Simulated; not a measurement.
# O8P4H4, r2SCAN: a self-consistent calculation at fixed positions

Program: an electronic-structure code (development build), plane waves with its own PAW datasets. The cell is a known structure type with other elements put in, then strained and with its atoms displaced. It was generated, and needn't be a real material.

## Input

Lengths are in Å, energies in eV and positions fractional. Keys for the starting density, mixing and convergence are left out.

```yaml
crystal:
  lattice:
    - [5.876574, 0.008657, -0.006445]
    - [0.009726, 6.585236, 0.027425]
    - [-2.6411, 0.018443, 5.402617]
  atoms:
    - { symbol: O, position: [0.317498, 0.608336, 0.176651] }
    - { symbol: O, position: [0.678658, 0.106447, 0.327025] }
    - { symbol: O, position: [0.679413, 0.394321, 0.822827] }
    - { symbol: O, position: [0.32018, 0.897242, 0.673464] }
    - { symbol: O, position: [0.167628, 0.392787, 0.801614] }
    - { symbol: O, position: [0.841538, 0.888734, 0.705951] }
    - { symbol: O, position: [0.833535, 0.6117, 0.203333] }
    - { symbol: O, position: [0.169181, 0.103558, 0.295411] }
    - { symbol: P, position: [0.36284, 0.505913, 0.009069] }
    - { symbol: P, position: [0.641637, 0.003549, 0.504887] }
    - { symbol: P, position: [0.641464, 0.499257, 0.996133] }
    - { symbol: P, position: [0.351536, 0.9985, 0.503369] }
    - { symbol: H, position: [0.002183, 0.405705, 0.81287] }
    - { symbol: H, position: [0.998289, 0.910086, 0.692177] }
    - { symbol: H, position: [0.996137, 0.597961, 0.193989] }
    - { symbol: H, position: [0.998501, 0.097196, 0.313644] }
kpoints:
  mp_grid: { grid: [4, 3, 4], shift: [0.5, 0.5, 0.5] }
magnetization:
  spin_polarized: false
scf:
  occupations: { method: fermi_dirac, width: 0.0167 }
  lower_state_search: "off"
hamiltonian:
  pseudopotentials: { kind: paw }
  xc: r2scan
basis:
  ecutwfc: 500
```

## Result

- Free energy: -7634.9936 eV per cell, -477.1871 eV per atom (its zero depends on the PAW datasets)
- Energy extrapolated to zero smearing: -7634.9936 eV per cell
- Valence electrons: 72
- k-points at the start of the run: 24
- Spin: not polarised

Electrons near each atom are the smooth valence density's integral over a sphere (radii in Å: O 0.95, P 1.39, H 0.66). The spheres may overlap, only waves up to 11 Å⁻¹ are summed, and the values aren't ionic charges.

| Atom | Electrons |
|---|---|
| O 1 | 6.10 |
| O 2 | 6.07 |
| O 3 | 6.07 |
| O 4 | 6.16 |
| O 5 | 6.10 |
| O 6 | 6.14 |
| O 7 | 6.12 |
| O 8 | 6.13 |
| P 9 | 9.47 |
| P 10 | 9.36 |
| P 11 | 9.44 |
| P 12 | 10.08 |
| H 13 | 0.92 |
| H 14 | 1.02 |
| H 15 | 0.98 |
| H 16 | 0.81 |

Long-wave Fourier components of the smooth valence density, as its integral over the cell times exp(-iG·r), in electrons:

| h k l | d, Å | Re | Im |
|---|---|---|---|
| 0 1 0 | 6.585 | 0.22 | 0.38 |
| 0 0 1 | 5.400 | 0.04 | 0.06 |
| 1 0 0 | 5.277 | -4.47 | -0.26 |
| 1 0 -1 | 5.043 | 0.36 | -0.15 |
| 0 1 1 | 4.192 | -23.7 | 0.22 |
| 0 1 -1 | 4.159 | -24.1 | 0.05 |
| 1 1 0 | 4.130 | 0.92 | 0.05 |
| 1 -1 0 | 4.105 | -0.55 | -0.81 |
| 1 -1 -1 | 4.007 | 7.00 | 0.27 |
| 1 1 -1 | 4.001 | 6.69 | 0.08 |
| 0 2 0 | 3.292 | 17.3 | -0.23 |
| 1 0 1 | 3.145 | -0.04 | 0.15 |
| 1 0 -2 | 2.997 | -4.08 | -0.17 |
| 2 0 -1 | 2.934 | 0.15 | -0.70 |

This state isn't known to be the ground state.
